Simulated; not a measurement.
# Au2Sr2Sb2, a composed functional: a self-consistent calculation at fixed positions

Program: an electronic-structure code (development build), plane waves with its own PAW datasets. The cell is a known structure type with other elements put in, at an estimated volume. It was generated, and needn't be a real material.

## Input

Lengths are in Å, energies in eV and positions fractional. Keys for the starting density, mixing and convergence are left out.

```yaml
crystal:
  lattice:
    - [4.685727, 0.0, 0.0]
    - [-2.342864, 4.057962, 0.0]
    - [0.0, 0.0, 9.179918]
  atoms:
    - { symbol: Au, position: [0.0, 0.0, 0.0] }
    - { symbol: Au, position: [0.0, 0.0, 0.5] }
    - { symbol: Sr, position: [0.3333, 0.6667, 0.25] }
    - { symbol: Sr, position: [0.6666, 0.3333, 0.75] }
    - { symbol: Sb, position: [0.3333, 0.6667, 0.75] }
    - { symbol: Sb, position: [0.6666, 0.3333, 0.25] }
kpoints:
  mp_grid: { grid: [5, 5, 2], shift: [0.0, 0.0, 0.0] }
magnetization:
  spin_polarized: false
scf:
  occupations: { method: fermi_dirac }
  lower_state_search: "off"
hamiltonian:
  pseudopotentials: { kind: paw }
  xc:
    exchange: { pbe: { weight: 1.0, kappa: 0.79, mu: 0.1693 } }
    correlation: pbesol
basis:
  ecutwfc: 420
```

## Result

- Free energy: -46105.8046 eV per cell, -7684.3008 eV per atom (its zero depends on the PAW datasets)
- Energy extrapolated to zero smearing: -46105.7432 eV per cell
- Valence electrons: 88
- k-points at the start of the run: 18
- Spin: not polarised

Electrons near each atom are the smooth valence density's integral over a sphere (radii in Å: Au 1.40, Sr 1.40, Sb 1.40). The spheres may overlap, only waves up to 11 Å⁻¹ are summed, and the values aren't ionic charges.

| Atom | Electrons |
|---|---|
| Au 1 | 17.64 |
| Au 2 | 17.64 |
| Sr 3 | 8.34 |
| Sr 4 | 8.34 |
| Sb 5 | 13.27 |
| Sb 6 | 13.27 |

Long-wave Fourier components of the smooth valence density, as its integral over the cell times exp(-iG·r), in electrons:

| h k l | d, Å | Re | Im |
|---|---|---|---|
| 0 0 2 | 4.590 | -6.50 | 0.00 |
| 0 1 0 | 4.058 | 11.9 | 0.00 |
| 1 0 0 | 4.058 | 11.8 | -0.01 |
| 1 -1 0 | 4.058 | 11.8 | -0.01 |
| 0 1 1 | 3.712 | -8.08 | 0.00 |
| 0 1 -1 | 3.712 | 8.08 | 0.00 |
| 1 0 1 | 3.712 | 8.08 | 0.00 |
| 1 0 -1 | 3.712 | -8.08 | 0.00 |
| 1 -1 1 | 3.712 | -8.08 | 0.00 |
| 1 -1 -1 | 3.712 | 8.08 | 0.00 |
| 0 1 2 | 3.040 | 37.4 | 0.00 |
| 0 1 -2 | 3.040 | 37.4 | 0.00 |
| 1 0 2 | 3.040 | 37.4 | 0.00 |
| 1 0 -2 | 3.040 | 37.4 | 0.00 |

This state isn't known to be the ground state.
